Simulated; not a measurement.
# CaF6, PBE: a self-consistent calculation at fixed positions

Program: an electronic-structure code (development build), plane waves with its own PAW datasets. The cell is a crystal's, with a point defect. It was generated, and needn't be a real material.

## Input

Lengths are in Å, energies in eV and positions fractional. Keys for the starting density, mixing and convergence are left out.

```yaml
crystal:
  lattice:
    - [2.967632, 1.712904, 4.764703]
    - [-2.915887, 1.860153, 4.680955]
    - [-2.814237, -4.775032, -0.222518]
  atoms:
    - { symbol: Ca, position: [0.039088, 0.486724, 0.522393] }
    - { symbol: F, position: [0.476216, 0.715743, 0.220105] }
    - { symbol: F, position: [0.975091, 0.213739, 0.70833] }
    - { symbol: F, position: [0.976071, 0.217049, 0.22545] }
    - { symbol: F, position: [0.559916, 0.239173, 0.767214] }
    - { symbol: F, position: [0.028962, 0.767448, 0.740982] }
    - { symbol: F, position: [0.033872, 0.74997, 0.261533] }
kpoints:
  mp_grid: { grid: [5, 4, 4], shift: [0.5, 0.5, 0.0] }
magnetization:
  spin_polarized: false
scf:
  occupations: { method: fermi_dirac }
  lower_state_search: "off"
hamiltonian:
  pseudopotentials: { kind: paw }
  xc: pbe
basis:
  ecutwfc: 420
```

## Result

- Free energy: -6656.9372 eV per cell, -950.9910 eV per atom (its zero depends on the PAW datasets)
- Energy extrapolated to zero smearing: -6656.5991 eV per cell
- Valence electrons: 52
- k-points at the start of the run: 40
- Spin: not polarised

Electrons near each atom are the smooth valence density's integral over a sphere (radii in Å: Ca 1.40, F 0.96). The spheres may overlap, only waves up to 11 Å⁻¹ are summed, and the values aren't ionic charges.

| Atom | Electrons |
|---|---|
| Ca 1 | 8.90 |
| F 2 | 6.39 |
| F 3 | 6.41 |
| F 4 | 6.39 |
| F 5 | 6.43 |
| F 6 | 6.48 |
| F 7 | 6.43 |

Long-wave Fourier components of the smooth valence density, as its integral over the cell times exp(-iG·r), in electrons:

| h k l | d, Å | Re | Im |
|---|---|---|---|
| 0 1 0 | 4.845 | -4.95 | -0.45 |
| 1 0 -1 | 4.726 | -7.20 | 0.71 |
| 1 1 0 | 4.651 | 4.62 | 1.80 |
| 0 0 1 | 4.465 | -6.83 | 0.97 |
| 1 1 -1 | 4.120 | 18.5 | -1.05 |
| 1 0 0 | 4.117 | 19.0 | -0.88 |
| 0 1 1 | 3.897 | 17.9 | 2.32 |
| 1 -1 -1 | 2.938 | -4.73 | 1.32 |
| 2 1 -1 | 2.934 | -4.63 | -0.76 |
| 1 2 0 | 2.903 | -3.83 | -1.47 |
| 0 1 -1 | 2.891 | -5.02 | -0.62 |
| 1 0 -2 | 2.764 | -4.43 | 2.71 |
| 1 1 1 | 2.733 | -4.50 | -1.86 |
| 1 -1 0 | 2.524 | -7.12 | 2.07 |

This state isn't known to be the ground state.
